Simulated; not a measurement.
# Li2Br4Rb2, PBEsol: a self-consistent calculation at fixed positions

Program: an electronic-structure code (development build), plane waves with its own PAW datasets. The cell is strained, with displaced atoms. It was generated, and needn't be a real material.

## Input

Lengths are in Å, energies in eV and positions fractional. Keys for the starting density, mixing and convergence are left out.

```yaml
crystal:
  lattice:
    - [0.006749, 4.383879, -0.007594]
    - [7.381817, -2.180247, 0.014321]
    - [-0.010654, 0.01332, -7.532351]
  atoms:
    - { symbol: Li, position: [0.118754, 0.205212, 0.242833] }
    - { symbol: Li, position: [0.897745, 0.809185, 0.760506] }
    - { symbol: Br, position: [0.991318, 0.008429, 0.998973] }
    - { symbol: Br, position: [0.003169, 0.993493, 0.521016] }
    - { symbol: Br, position: [0.344471, 0.601053, 0.74034] }
    - { symbol: Br, position: [0.718437, 0.401717, 0.255188] }
    - { symbol: Rb, position: [0.64296, 0.243603, 0.753005] }
    - { symbol: Rb, position: [0.3679, 0.754711, 0.259796] }
kpoints:
  mp_grid: { grid: [4, 3, 3], shift: [0.0, 0.0, 0.0] }
magnetization:
  spin_polarized: false
scf:
  occupations: { method: methfessel_paxton, width: 0.0288 }
  lower_state_search: "off"
hamiltonian:
  pseudopotentials: { kind: paw }
  xc: pbesol
basis:
  ecutwfc: 420
```

## Result

- Free energy: -17798.7591 eV per cell, -2224.8449 eV per atom (its zero depends on the PAW datasets)
- Energy extrapolated to zero smearing: -17798.7591 eV per cell
- Valence electrons: 52
- k-points at the start of the run: 19
- Spin: not polarised

Electrons near each atom are the smooth valence density's integral over a sphere (radii in Å: Li 1.40, Br 1.40, Rb 1.40). The spheres may overlap, only waves up to 11 Å⁻¹ are summed, and the values aren't ionic charges.

| Atom | Electrons |
|---|---|
| Li 1 | 2.74 |
| Li 2 | 3.00 |
| Br 3 | 6.17 |
| Br 4 | 6.15 |
| Br 5 | 6.08 |
| Br 6 | 6.09 |
| Rb 7 | 7.46 |
| Rb 8 | 7.45 |

Long-wave Fourier components of the smooth valence density, as its integral over the cell times exp(-iG·r), in electrons:

| h k l | d, Å | Re | Im |
|---|---|---|---|
| 0 0 1 | 7.532 | -0.58 | 0.90 |
| 0 1 0 | 7.385 | 4.47 | -0.05 |
| 0 1 -1 | 5.281 | -2.00 | -2.18 |
| 0 1 1 | 5.266 | 3.04 | -0.03 |
| 1 0 0 | 4.206 | 1.38 | 0.97 |
| 1 -1 0 | 4.199 | 1.61 | 0.94 |
| 0 0 2 | 3.766 | -14.7 | -0.33 |
| 0 2 0 | 3.693 | -3.13 | 0.05 |
| 1 0 1 | 3.676 | -2.76 | 0.19 |
| 1 -1 1 | 3.674 | 1.42 | 2.01 |
| 1 0 -1 | 3.668 | 3.79 | 1.19 |
| 1 -1 -1 | 3.661 | -0.57 | -1.48 |
| 0 1 -2 | 3.359 | 11.3 | 0.68 |
| 0 1 2 | 3.351 | 10.5 | -0.66 |

This state isn't known to be the ground state.
